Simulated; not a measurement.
# Co4F2, a composed functional: a self-consistent calculation at fixed positions

Program: an electronic-structure code (development build), plane waves with its own PAW datasets. The cell is a known structure type with other elements put in, at an estimated volume. It was generated, and needn't be a real material.

## Input

Lengths are in Å, energies in eV and positions fractional. Keys for the starting density, mixing and convergence are left out.

```yaml
crystal:
  lattice:
    - [3.026506, 0.0, 0.0]
    - [0.0, 4.645434, 0.0]
    - [0.0, 0.0, 4.566243]
  atoms:
    - { symbol: Co, position: [0.0, 0.347, 0.258] }
    - { symbol: Co, position: [0.5, 0.153, 0.758] }
    - { symbol: Co, position: [0.0, 0.653, 0.742] }
    - { symbol: Co, position: [0.5, 0.847, 0.242] }
    - { symbol: F, position: [0.0, 0.0, 0.0] }
    - { symbol: F, position: [0.5, 0.5, 0.5] }
kpoints:
  mp_grid: { grid: [6, 4, 4], shift: [0.0, 0.0, 0.5] }
magnetization:
  spin_polarized: false
scf:
  occupations: { method: cold, width: 0.0155 }
  lower_state_search: "off"
hamiltonian:
  pseudopotentials: { kind: paw }
  xc:
    exchange: { pbe: { weight: 1.0, kappa: 0.964, mu: 0.1597 } }
    correlation: { pbe: { weight: 1.0, beta: 0.0567 } }
basis:
  ecutwfc: 420
```

## Result

- Free energy: -22020.2855 eV per cell, -3670.0476 eV per atom (its zero depends on the PAW datasets)
- Energy extrapolated to zero smearing: -22020.2857 eV per cell
- Valence electrons: 82
- k-points at the start of the run: 24
- Spin: not polarised

Electrons near each atom are the smooth valence density's integral over a sphere (radii in Å: Co 1.39, F 0.96). The spheres may overlap, only waves up to 11 Å⁻¹ are summed, and the values aren't ionic charges.

| Atom | Electrons |
|---|---|
| Co 1 | 16.69 |
| Co 2 | 16.69 |
| Co 3 | 16.69 |
| Co 4 | 16.69 |
| F 5 | 6.83 |
| F 6 | 6.83 |

Long-wave Fourier components of the smooth valence density, as its integral over the cell times exp(-iG·r), in electrons:

| h k l | d, Å | Re | Im |
|---|---|---|---|
| 0 1 1 | 3.256 | 12.3 | 0.00 |
| 0 1 -1 | 3.256 | 12.3 | 0.00 |
| 1 1 0 | 2.536 | -16.7 | 0.00 |
| 1 -1 0 | 2.536 | -16.7 | 0.00 |
| 1 0 1 | 2.523 | 7.19 | 0.00 |
| 1 0 -1 | 2.523 | 7.19 | 0.00 |
| 0 2 0 | 2.323 | -5.86 | 0.00 |
| 0 0 2 | 2.283 | -33.5 | 0.00 |
| 1 1 1 | 2.217 | -34.1 | 0.00 |
| 1 1 -1 | 2.217 | 34.1 | 0.00 |
| 1 -1 1 | 2.217 | 34.1 | 0.00 |
| 1 -1 -1 | 2.217 | -34.1 | 0.00 |
| 0 2 1 | 2.070 | 37.0 | 0.00 |
| 0 2 -1 | 2.070 | -37.0 | 0.00 |

This state isn't known to be the ground state.
